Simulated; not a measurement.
# La2Au4, a composed functional: a self-consistent calculation at fixed positions

Program: an electronic-structure code (development build), plane waves with its own PAW datasets. The cell is a known structure type with other elements put in, then strained and with its atoms displaced. It was generated, and needn't be a real material.

## Input

Lengths are in Å, energies in eV and positions fractional. Keys for the starting density, mixing and convergence are left out.

```yaml
crystal:
  lattice:
    - [-0.016578, 3.974875, 4.020179]
    - [4.008247, 0.082456, 3.921146]
    - [4.106563, 3.974158, -0.015861]
  atoms:
    - { symbol: La, position: [0.007094, 0.010453, 0.015428] }
    - { symbol: La, position: [0.198943, 0.238307, 0.309729] }
    - { symbol: Au, position: [0.601257, 0.665932, 0.593017] }
    - { symbol: Au, position: [0.127397, 0.607402, 0.651719] }
    - { symbol: Au, position: [0.63408, 0.617709, 0.13498] }
    - { symbol: Au, position: [0.601823, 0.127678, 0.639923] }
kpoints:
  mp_grid: { grid: [4, 4, 4], shift: [0.5, 0.5, 0.0] }
magnetization:
  spin_polarized: false
scf:
  occupations: { method: fermi_dirac }
  lower_state_search: "off"
hamiltonian:
  pseudopotentials: { kind: paw }
  xc: { exchange: b88, correlation: lda }
basis:
  ecutwfc: 420
```

## Result

- Free energy: -65814.1776 eV per cell, -10969.0296 eV per atom (its zero depends on the PAW datasets)
- Energy extrapolated to zero smearing: -65814.0842 eV per cell
- Valence electrons: 98
- k-points at the start of the run: 32
- Spin: not polarised

Electrons near each atom are the smooth valence density's integral over a sphere (radii in Å: La 1.40, Au 1.40). The spheres may overlap, only waves up to 11 Å⁻¹ are summed, and the values aren't ionic charges.

| Atom | Electrons |
|---|---|
| La 1 | 8.34 |
| La 2 | 8.37 |
| Au 3 | 18.06 |
| Au 4 | 18.04 |
| Au 5 | 18.03 |
| Au 6 | 18.05 |

Long-wave Fourier components of the smooth valence density, as its integral over the cell times exp(-iG·r), in electrons:

| h k l | d, Å | Re | Im |
|---|---|---|---|
| 1 0 0 | 4.653 | -15.2 | 11.9 |
| 0 0 1 | 4.650 | -17.1 | 14.3 |
| 1 1 1 | 4.629 | -17.4 | -14.1 |
| 0 1 0 | 4.501 | -13.0 | 14.8 |
| 0 1 1 | 4.064 | 0.37 | 0.80 |
| 1 1 0 | 3.977 | -4.53 | -3.09 |
| 1 0 1 | 3.932 | 9.88 | 0.04 |
| 1 0 -1 | 2.884 | 6.31 | 2.90 |
| 1 1 2 | 2.856 | 7.06 | -7.45 |
| 2 1 1 | 2.826 | 6.92 | -0.86 |
| 1 2 1 | 2.802 | 6.98 | 1.15 |
| 1 -1 0 | 2.797 | 6.22 | 3.76 |
| 0 1 -1 | 2.767 | 5.02 | -2.26 |
| 0 1 2 | 2.467 | 17.4 | 15.2 |

This state isn't known to be the ground state.
